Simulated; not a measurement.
# F6LiNa, a composed functional: a self-consistent calculation at fixed positions

Program: an electronic-structure code (development build), plane waves with its own PAW datasets. The cell is a known structure type with other elements put in, at an estimated volume. It was generated, and needn't be a real material.

## Input

Lengths are in Å, energies in eV and positions fractional. Keys for the starting density, mixing and convergence are left out.

```yaml
crystal:
  lattice:
    - [0.0, 4.107997, 4.107997]
    - [4.107997, 0.0, 4.107997]
    - [4.107997, 4.107997, 0.0]
  atoms:
    - { symbol: F, position: [0.788, 0.212, 0.212] }
    - { symbol: F, position: [0.212, 0.788, 0.212] }
    - { symbol: F, position: [0.212, 0.788, 0.788] }
    - { symbol: F, position: [0.788, 0.212, 0.788] }
    - { symbol: F, position: [0.212, 0.212, 0.788] }
    - { symbol: F, position: [0.788, 0.788, 0.212] }
    - { symbol: Li, position: [0.0, 0.0, 0.0] }
    - { symbol: Na, position: [0.5, 0.5, 0.5] }
kpoints:
  mp_grid: { grid: [4, 4, 4], shift: [0.0, 0.0, 0.0] }
magnetization:
  spin_polarized: false
scf:
  occupations: { method: methfessel_paxton, width: 0.1755 }
  lower_state_search: "off"
hamiltonian:
  pseudopotentials: { kind: paw }
  xc: { exchange: rpbe, correlation: lda }
basis:
  ecutwfc: 420
```

## Result

- Free energy: -6618.7711 eV per cell, -827.3464 eV per atom (its zero depends on the PAW datasets)
- Energy extrapolated to zero smearing: -6618.7619 eV per cell
- Valence electrons: 54
- k-points at the start of the run: 8
- Spin: not polarised

Electrons near each atom are the smooth valence density's integral over a sphere (radii in Å: F 0.96, Li 1.40, Na 1.40). The spheres may overlap, only waves up to 11 Å⁻¹ are summed, and the values aren't ionic charges.

| Atom | Electrons |
|---|---|
| F 1 | 6.45 |
| F 2 | 6.45 |
| F 3 | 6.45 |
| F 4 | 6.45 |
| F 5 | 6.45 |
| F 6 | 6.45 |
| Li 7 | 6.97 |
| Na 8 | 8.27 |

Long-wave Fourier components of the smooth valence density, as its integral over the cell times exp(-iG·r), in electrons:

| h k l | d, Å | Re | Im |
|---|---|---|---|
| 0 0 1 | 4.744 | 3.63 | 0.00 |
| 0 1 0 | 4.744 | 3.63 | 0.00 |
| 1 0 0 | 4.744 | 3.63 | 0.00 |
| 1 1 1 | 4.744 | 3.63 | 0.00 |
| 0 1 1 | 4.108 | 23.1 | 0.00 |
| 1 0 1 | 4.108 | 23.1 | 0.00 |
| 1 1 0 | 4.108 | 23.1 | 0.00 |
| 0 1 -1 | 2.905 | 0.30 | 0.00 |
| 1 0 -1 | 2.905 | 0.30 | 0.00 |
| 1 1 2 | 2.905 | 0.30 | 0.00 |
| 1 -1 0 | 2.905 | 0.30 | 0.00 |
| 1 2 1 | 2.905 | 0.30 | 0.00 |
| 2 1 1 | 2.905 | 0.30 | 0.00 |
| 0 1 2 | 2.477 | -6.09 | 0.00 |

This state isn't known to be the ground state.
